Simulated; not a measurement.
# Lu2N2, a composed functional: a self-consistent calculation at fixed positions

Program: an electronic-structure code (development build), plane waves with its own PAW datasets. The cell is strained, with displaced atoms. It was generated, and needn't be a real material.

## Input

Lengths are in Å, energies in eV and positions fractional. Keys for the starting density, mixing and convergence are left out.

```yaml
crystal:
  lattice:
    - [-2.497606, 4.788232, 2.352447]
    - [2.350854, -0.08143, 2.368554]
    - [2.438806, 2.449407, -0.169382]
  atoms:
    - { symbol: Lu, position: [0.004319, 0.01402, 0.034095] }
    - { symbol: Lu, position: [0.490359, 0.543226, 0.009677] }
    - { symbol: "N", position: [0.255038, 0.733853, 0.554909] }
    - { symbol: "N", position: [0.782797, 0.294407, 0.443695] }
kpoints:
  mp_grid: { grid: [3, 6, 6], shift: [0.5, 0.5, 0.0] }
magnetization:
  spin_polarized: false
scf:
  occupations: { method: gaussian, width: 0.0261 }
  lower_state_search: "off"
hamiltonian:
  pseudopotentials: { kind: paw }
  xc: { exchange: r2scan, correlation: pbesol }
basis:
  ecutwfc: 500
```

## Result

- Free energy: -30290.6426 eV per cell, -7572.6607 eV per atom (its zero depends on the PAW datasets)
- Energy extrapolated to zero smearing: -30290.6426 eV per cell
- Valence electrons: 60
- k-points at the start of the run: 54
- Spin: not polarised

Electrons near each atom are the smooth valence density's integral over a sphere (radii in Å: Lu 1.40, N 1.02). The spheres may overlap, only waves up to 11 Å⁻¹ are summed, and the values aren't ionic charges.

| Atom | Electrons |
|---|---|
| Lu 1 | 23.06 |
| Lu 2 | 22.93 |
| N 3 | 4.91 |
| N 4 | 4.88 |

Long-wave Fourier components of the smooth valence density, as its integral over the cell times exp(-iG·r), in electrons:

| h k l | d, Å | Re | Im |
|---|---|---|---|
| 1 0 0 | 5.608 | 0.88 | -2.00 |
| 1 0 1 | 3.019 | 1.43 | -4.35 |
| 0 0 1 | 2.953 | 27.0 | -4.70 |
| 0 1 0 | 2.946 | -0.78 | 3.20 |
| 0 1 1 | 2.863 | -0.93 | 0.56 |
| 1 -1 0 | 2.815 | 25.5 | 6.63 |
| 2 0 0 | 2.804 | 26.5 | 2.66 |
| 1 1 1 | 2.693 | 24.5 | -8.26 |
| 1 1 0 | 2.440 | 35.1 | -6.03 |
| 2 0 1 | 2.437 | 34.9 | -4.42 |
| 1 -1 -1 | 2.428 | 33.8 | 9.55 |
| 1 0 -1 | 2.336 | -2.39 | 1.22 |
| 2 -1 0 | 2.232 | 1.14 | -4.89 |
| 2 1 1 | 2.145 | -0.60 | -1.86 |

This state isn't known to be the ground state.
